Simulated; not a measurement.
# Al2Se4, PBE: a self-consistent calculation at fixed positions

Program: an electronic-structure code (development build), plane waves with its own PAW datasets. The cell is a known structure type with other elements put in, then strained and with its atoms displaced. It was generated, and needn't be a real material.

## Input

Lengths are in Å, energies in eV and positions fractional. Keys for the starting density, mixing and convergence are left out.

```yaml
crystal:
  lattice:
    - [3.527581, 0.095464, 0.044865]
    - [-1.681116, 3.013878, 0.04177]
    - [0.163771, 0.27061, 12.820297]
  atoms:
    - { symbol: Al, position: [0.984077, 0.964755, 0.240297] }
    - { symbol: Al, position: [0.001943, 0.999423, 0.74761] }
    - { symbol: Se, position: [0.342529, 0.650553, 0.125338] }
    - { symbol: Se, position: [0.646891, 0.32106, 0.614006] }
    - { symbol: Se, position: [0.317342, 0.654789, 0.376036] }
    - { symbol: Se, position: [0.663354, 0.317794, 0.871187] }
kpoints:
  mp_grid: { grid: [6, 6, 2], shift: [0.5, 0.0, 0.5] }
magnetization:
  spin_polarized: false
scf:
  occupations: { method: fermi_dirac }
  lower_state_search: "off"
hamiltonian:
  pseudopotentials: { kind: paw }
  xc: pbe
basis:
  ecutwfc: 420
```

## Result

- Free energy: -22953.3565 eV per cell, -3825.5594 eV per atom (its zero depends on the PAW datasets)
- Energy extrapolated to zero smearing: -22953.2564 eV per cell
- Valence electrons: 70
- k-points at the start of the run: 36
- Spin: not polarised

Electrons near each atom are the smooth valence density's integral over a sphere (radii in Å: Al 1.40, Se 1.40). The spheres may overlap, only waves up to 11 Å⁻¹ are summed, and the values aren't ionic charges.

| Atom | Electrons |
|---|---|
| Al 1 | 2.13 |
| Al 2 | 2.06 |
| Se 3 | 15.05 |
| Se 4 | 14.88 |
| Se 5 | 14.87 |
| Se 6 | 14.97 |

Long-wave Fourier components of the smooth valence density, as its integral over the cell times exp(-iG·r), in electrons:

| h k l | d, Å | Re | Im |
|---|---|---|---|
| 0 0 1 | 12.809 | -0.97 | -0.47 |
| 0 0 2 | 6.404 | -2.58 | -0.19 |
| 0 0 3 | 4.270 | -3.17 | 0.87 |
| 0 0 4 | 3.202 | -43.7 | -3.60 |
| 1 0 0 | 3.125 | -22.1 | -1.02 |
| 1 0 1 | 3.066 | -26.2 | -0.51 |
| 0 1 0 | 3.056 | -20.9 | -1.81 |
| 1 0 -1 | 3.007 | 25.9 | 1.53 |
| 0 1 1 | 3.001 | 26.7 | 2.90 |
| 1 -1 0 | 2.984 | -19.7 | 0.72 |
| 0 1 -1 | 2.946 | -25.8 | -2.05 |
| 1 -1 1 | 2.907 | 26.8 | 0.67 |
| 1 -1 -1 | 2.906 | -25.2 | 2.61 |
| 1 0 2 | 2.856 | -1.21 | 2.87 |

This state isn't known to be the ground state.
